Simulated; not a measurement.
# ClCuRe2, PBE0: a self-consistent calculation at fixed positions

Program: an electronic-structure code (development build), plane waves with its own PAW datasets. The cell is a known structure type with other elements put in, at an estimated volume. It was generated, and needn't be a real material.

## Input

Lengths are in Å, energies in eV and positions fractional. Keys for the starting density, mixing and convergence are left out.

```yaml
crystal:
  lattice:
    - [3.610677, 0.0, 0.0]
    - [-1.805338, 3.126943, 0.0]
    - [0.0, -2.084625, 6.692498]
  atoms:
    - { symbol: Cl, position: [0.5, 0.0, 0.5] }
    - { symbol: Cu, position: [0.0, 0.0, 0.0] }
    - { symbol: Re, position: [0.119, 0.238, 0.357] }
    - { symbol: Re, position: [0.881, 0.762, 0.643] }
kpoints:
  mp_grid: { grid: [4, 4, 2], shift: [0, 0, 0] }
magnetization:
  spin_polarized: false
scf:
  occupations: { method: fermi_dirac }
hamiltonian:
  pseudopotentials: { kind: paw }
  xc: pbe0
basis:
  ecutwfc: 420
```

## Result

The hybrid ran on the mesh above. Its free energy and density were then corrected to a 6×6×3 mesh, by adding the change that a PBE run showed between the two meshes.

- Free energy: -29428.6563 eV per cell, -7357.1641 eV per atom (its zero depends on the PAW datasets)
- Valence electrons: 56
- k-points at the start of the run: 14
- Spin: not polarised

Electrons near each atom are the smooth valence density's integral over a sphere (radii in Å: Cl 1.28, Cu 1.40, Re 1.40). The spheres may overlap, only waves up to 11 Å⁻¹ are summed, and the values aren't ionic charges.

| Atom | Electrons |
|---|---|
| Cl 1 | 7.22 |
| Cu 2 | 18.54 |
| Re 3 | 13.95 |
| Re 4 | 13.95 |

Long-wave Fourier components of the smooth valence density, as its integral over the cell times exp(-iG·r), in electrons:

| h k l | d, Å | Re | Im |
|---|---|---|---|
| 0 0 1 | 6.692 | -4.32 | 0.00 |
| 0 0 2 | 3.346 | 15.3 | 0.00 |
| 0 1 -1 | 3.090 | 23.7 | 0.00 |
| 1 -1 0 | 3.090 | 23.7 | 0.00 |
| 1 0 0 | 3.090 | 23.7 | 0.00 |
| 0 1 0 | 2.986 | 19.0 | 0.00 |
| 1 -1 1 | 2.986 | 19.0 | 0.00 |
| 1 0 -1 | 2.986 | 19.0 | 0.00 |
| 0 1 -2 | 2.654 | 2.43 | 0.00 |
| 1 0 1 | 2.654 | 2.42 | 0.00 |
| 1 -1 -1 | 2.654 | 2.42 | 0.00 |
| 0 1 1 | 2.467 | 0.18 | 0.00 |
| 1 0 -2 | 2.467 | 0.17 | 0.00 |
| 1 -1 2 | 2.467 | 0.17 | 0.00 |

This state isn't known to be the ground state.
